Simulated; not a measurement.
# LiHoEr, PBE: a self-consistent calculation at fixed positions

Program: an electronic-structure code (development build), plane waves with its own PAW datasets. The cell is a known structure type with other elements put in, then strained and with its atoms displaced. It was generated, and needn't be a real material.

## Input

Lengths are in Å, energies in eV and positions fractional. Keys for the starting density, mixing and convergence are left out.

```yaml
crystal:
  lattice:
    - [0.023464, 5.186304, -0.00082]
    - [5.068094, 0.023464, -0.008407]
    - [2.554628, 2.605747, -5.518052]
  atoms:
    - { symbol: Li, position: [0.005682, 0.005026, 0.008878] }
    - { symbol: Ho, position: [0.265623, 0.806412, 0.514587] }
    - { symbol: Er, position: [0.55076, 0.487259, 0.978135] }
kpoints:
  mp_grid: { grid: [4, 4, 3], shift: [0.5, 0.5, 0.5] }
magnetization:
  spin_polarized: false
scf:
  occupations: { method: fermi_dirac }
  lower_state_search: "off"
hamiltonian:
  pseudopotentials: { kind: paw }
  xc: pbe
basis:
  ecutwfc: 420
```

## Result

- Free energy: -23606.2737 eV per cell, -7868.7579 eV per atom (its zero depends on the PAW datasets)
- Energy extrapolated to zero smearing: -23605.5939 eV per cell
- Valence electrons: 46
- k-points at the start of the run: 24
- Spin: not polarised

Electrons near each atom are the smooth valence density's integral over a sphere (radii in Å: Li 1.40, Ho 1.40, Er 1.40). The spheres may overlap, only waves up to 11 Å⁻¹ are summed, and the values aren't ionic charges.

| Atom | Electrons |
|---|---|
| Li 1 | 2.41 |
| Ho 2 | 18.83 |
| Er 3 | 19.89 |

Long-wave Fourier components of the smooth valence density, as its integral over the cell times exp(-iG·r), in electrons:

| h k l | d, Å | Re | Im |
|---|---|---|---|
| 0 0 1 | 5.513 | 3.37 | 4.10 |
| 1 0 1 | 4.694 | -12.1 | 19.6 |
| 1 0 0 | 4.692 | -16.4 | -11.2 |
| 0 1 1 | 4.611 | -22.4 | -19.2 |
| 0 1 0 | 4.599 | -9.65 | 14.2 |
| 1 1 1 | 3.641 | 4.97 | 6.02 |
| 1 -1 0 | 3.608 | 2.08 | -10.1 |
| 1 1 2 | 3.042 | 27.6 | -7.97 |
| 1 1 0 | 3.035 | 28.3 | -9.61 |
| 1 -1 -1 | 3.022 | 27.3 | -2.74 |
| 1 -1 1 | 3.016 | 29.4 | -1.61 |
| 1 0 2 | 2.999 | -16.6 | -12.6 |
| 1 0 -1 | 2.998 | -11.3 | 20.0 |
| 0 1 2 | 2.980 | -4.98 | 6.30 |

This state isn't known to be the ground state.
